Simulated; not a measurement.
# Cd3Li3, BLYP: a self-consistent calculation at fixed positions

Program: an electronic-structure code (development build), plane waves with its own PAW datasets. The cell is a slab in vacuum. It was generated, and needn't be a real material.

## Input

Lengths are in Å, energies in eV and positions fractional. Keys for the starting density, mixing and convergence are left out.

```yaml
crystal:
  lattice:
    - [4.757683, 0.0, 0.0]
    - [2.507267, -4.140992, 0.0]
    - [0.0, 0.0, 21.64686156]
  atoms:
    - { symbol: Cd, position: [0.447123, 0.420069, 0.39266662] }
    - { symbol: Cd, position: [0.103839, 0.056461, 0.47327587] }
    - { symbol: Cd, position: [0.791389, 0.717988, 0.5622759] }
    - { symbol: Li, position: [0.754872, 0.780935, 0.42684821] }
    - { symbol: Li, position: [0.389795, 0.436658, 0.52011655] }
    - { symbol: Li, position: [0.106745, 0.065317, 0.60733338] }
kpoints:
  mp_grid: { grid: [5, 4, 1], shift: [0.0, 0.5, 0.0] }
magnetization:
  spin_polarized: false
scf:
  occupations: { method: fermi_dirac }
  lower_state_search: "off"
hamiltonian:
  pseudopotentials: { kind: paw }
  xc: blyp
efield:
  axis: 3
  dipole_correction: true
  amplitude: 0.105
basis:
  ecutwfc: 420
```

## Result

- Free energy: -25425.7429 eV per cell, -4237.6238 eV per atom (its zero depends on the PAW datasets)
- Energy extrapolated to zero smearing: -25425.6952 eV per cell
- Valence electrons: 69
- k-points at the start of the run: 10
- Spin: not polarised

Electrons near each atom are the smooth valence density's integral over a sphere (radii in Å: Cd 1.40, Li 1.40). The spheres may overlap, only waves up to 11 Å⁻¹ are summed, and the values aren't ionic charges.

| Atom | Electrons |
|---|---|
| Cd 1 | 18.69 |
| Cd 2 | 18.75 |
| Cd 3 | 18.75 |
| Li 4 | 2.62 |
| Li 5 | 2.67 |
| Li 6 | 2.43 |

Long-wave Fourier components of the smooth valence density, as its integral over the cell times exp(-iG·r), in electrons:

| h k l | d, Å | Re | Im |
|---|---|---|---|
| 0 0 1 | 21.647 | -61.2 | -7.26 |
| 0 0 2 | 10.823 | 41.3 | 10.4 |
| 0 0 3 | 7.216 | -17.2 | -7.67 |
| 0 0 4 | 5.412 | -2.62 | 0.94 |
| 0 0 5 | 4.329 | 12.9 | 5.86 |
| 1 1 0 | 4.180 | 3.18 | -0.18 |
| 0 1 0 | 4.141 | -1.85 | 2.88 |
| 1 1 1 | 4.104 | 3.89 | -10.2 |
| 1 1 -1 | 4.104 | -7.72 | 14.9 |
| 1 0 0 | 4.070 | 1.77 | -0.02 |
| 0 1 1 | 4.067 | -10.9 | 2.25 |
| 0 1 -1 | 4.067 | 9.31 | -9.03 |
| 1 0 1 | 4.000 | -13.0 | 9.33 |
| 1 0 -1 | 4.000 | 4.57 | -9.62 |

This state isn't known to be the ground state.
